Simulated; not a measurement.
# KAg2HS4, PBE: a self-consistent calculation at fixed positions

Program: an electronic-structure code (development build), plane waves with its own PAW datasets. The cell is a known structure type with other elements put in, then strained and with its atoms displaced. It was generated, and needn't be a real material.

## Input

Lengths are in Å, energies in eV and positions fractional. Keys for the starting density, mixing and convergence are left out.

```yaml
crystal:
  lattice:
    - [-3.364654, 3.309506, 4.085097]
    - [3.266173, -3.224373, 3.935696]
    - [3.339991, 3.19971, -4.015826]
  atoms:
    - { symbol: K, position: [0.492338, 0.50767, 0.002703] }
    - { symbol: Ag, position: [0.735255, 0.221982, 0.471529] }
    - { symbol: Ag, position: [0.280846, 0.830777, 0.504216] }
    - { symbol: H, position: [0.005936, 0.968231, 0.968465] }
    - { symbol: S, position: [0.319795, 0.339961, 0.389211] }
    - { symbol: S, position: [0.675385, 0.002699, 0.948994] }
    - { symbol: S, position: [0.897049, 0.880607, 0.618775] }
    - { symbol: S, position: [0.001489, 0.606158, 0.93762] }
kpoints:
  mp_grid: { grid: [4, 4, 4], shift: [0.0, 0.5, 0.5] }
magnetization:
  spin_polarized: false
scf:
  occupations: { method: fermi_dirac, width: 0.0258 }
  lower_state_search: "off"
hamiltonian:
  pseudopotentials: { kind: paw }
  xc: pbe
total_charge: 2
basis:
  ecutwfc: 420
```

## Result

- Free energy: -20351.7603 eV per cell, -2543.9700 eV per atom (its zero depends on the PAW datasets)
- Energy extrapolated to zero smearing: -20351.7517 eV per cell
- Valence electrons: 70
- k-points at the start of the run: 32
- Spin: not polarised

Electrons near each atom are the smooth valence density's integral over a sphere (radii in Å: K 1.40, Ag 1.40, H 0.66, S 1.32). The spheres may overlap, only waves up to 11 Å⁻¹ are summed, and the values aren't ionic charges.

| Atom | Electrons |
|---|---|
| K 1 | 7.83 |
| Ag 2 | 17.80 |
| Ag 3 | 17.79 |
| H 4 | 0.49 |
| S 5 | 4.78 |
| S 6 | 4.92 |
| S 7 | 4.89 |
| S 8 | 4.94 |

Long-wave Fourier components of the smooth valence density, as its integral over the cell times exp(-iG·r), in electrons:

| h k l | d, Å | Re | Im |
|---|---|---|---|
| 1 0 -1 | 5.160 | 1.67 | -0.63 |
| 1 0 0 | 5.106 | -6.85 | 2.38 |
| 0 1 0 | 5.038 | 6.08 | 0.59 |
| 0 1 -1 | 5.002 | -7.79 | 1.37 |
| 1 -1 0 | 4.652 | -20.0 | -1.83 |
| 0 0 1 | 4.619 | -21.9 | 0.77 |
| 1 1 -1 | 4.009 | -20.1 | 8.09 |
| 1 -1 -1 | 3.302 | 23.5 | 3.36 |
| 1 -1 1 | 3.254 | 24.6 | 4.87 |
| 2 0 -1 | 3.086 | 31.8 | -11.5 |
| 1 1 -2 | 3.031 | 27.8 | -1.36 |
| 1 1 0 | 3.025 | 23.4 | 3.69 |
| 0 2 -1 | 2.990 | 27.6 | -16.2 |
| 2 -1 -1 | 2.800 | -3.12 | -3.86 |

This state isn't known to be the ground state.
